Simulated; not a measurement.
# Bi2Cl2O2, a composed functional: a self-consistent calculation at fixed positions

Program: an electronic-structure code (development build), plane waves with its own PAW datasets. The cell matches entry 4509949 of the Crystallography Open Database, at 1.042 times its volume per atom.

## Input

Lengths are in Å, energies in eV and positions fractional. Keys for the starting density, mixing and convergence are left out.

```yaml
crystal:
  lattice:
    - [3.93954418, 0.0, 0.0]
    - [0.0, 3.93954418, 0.0]
    - [0.0, 0.0, 7.4510981]
  atoms:
    - { symbol: Bi, position: [0.25, 0.25, 0.32904] }
    - { symbol: Bi, position: [0.75, 0.75, 0.67096] }
    - { symbol: Cl, position: [0.75, 0.75, 0.1472] }
    - { symbol: Cl, position: [0.25, 0.25, 0.8528] }
    - { symbol: O, position: [0.75, 0.25, 0.5] }
    - { symbol: O, position: [0.25, 0.75, 0.5] }
kpoints:
  mp_grid: { grid: [5, 5, 3], shift: [0.5, 0.5, 0.5] }
magnetization:
  spin_polarized: false
scf:
  occupations: { method: fermi_dirac }
  lower_state_search: "off"
hamiltonian:
  pseudopotentials: { kind: paw }
  xc: { exchange: b88, correlation: pbe }
basis:
  ecutwfc: 420
```

## Result

- Free energy: -28188.3344 eV per cell, -4698.0557 eV per atom (its zero depends on the PAW datasets)
- Energy extrapolated to zero smearing: -28188.3344 eV per cell
- Valence electrons: 56
- k-points at the start of the run: 12
- Spin: not polarised

Electrons near each atom are the smooth valence density's integral over a sphere (radii in Å: Bi 1.40, Cl 1.28, O 0.95). The spheres may overlap, only waves up to 11 Å⁻¹ are summed, and the values aren't ionic charges.

| Atom | Electrons |
|---|---|
| Bi 1 | 12.56 |
| Bi 2 | 12.56 |
| Cl 3 | 6.19 |
| Cl 4 | 6.19 |
| O 5 | 5.64 |
| O 6 | 5.64 |

Long-wave Fourier components of the smooth valence density, as its integral over the cell times exp(-iG·r), in electrons:

| h k l | d, Å | Re | Im |
|---|---|---|---|
| 0 0 1 | 7.451 | -16.4 | 0.00 |
| 0 0 2 | 3.725 | -2.83 | 0.00 |
| 0 1 1 | 3.483 | -8.98 | 0.00 |
| 0 1 -1 | 3.483 | 8.98 | 0.00 |
| 1 0 1 | 3.483 | -8.98 | 0.00 |
| 1 0 -1 | 3.483 | 8.98 | 0.00 |
| 1 1 0 | 2.786 | -12.2 | 0.00 |
| 1 -1 0 | 2.786 | 12.2 | 0.00 |
| 0 1 2 | 2.707 | 17.4 | 0.00 |
| 0 1 -2 | 2.707 | -17.4 | 0.00 |
| 1 0 2 | 2.707 | 17.4 | 0.00 |
| 1 0 -2 | 2.707 | -17.4 | 0.00 |
| 1 1 1 | 2.609 | -5.14 | 0.00 |
| 1 1 -1 | 2.609 | -5.14 | 0.00 |

This state isn't known to be the ground state.
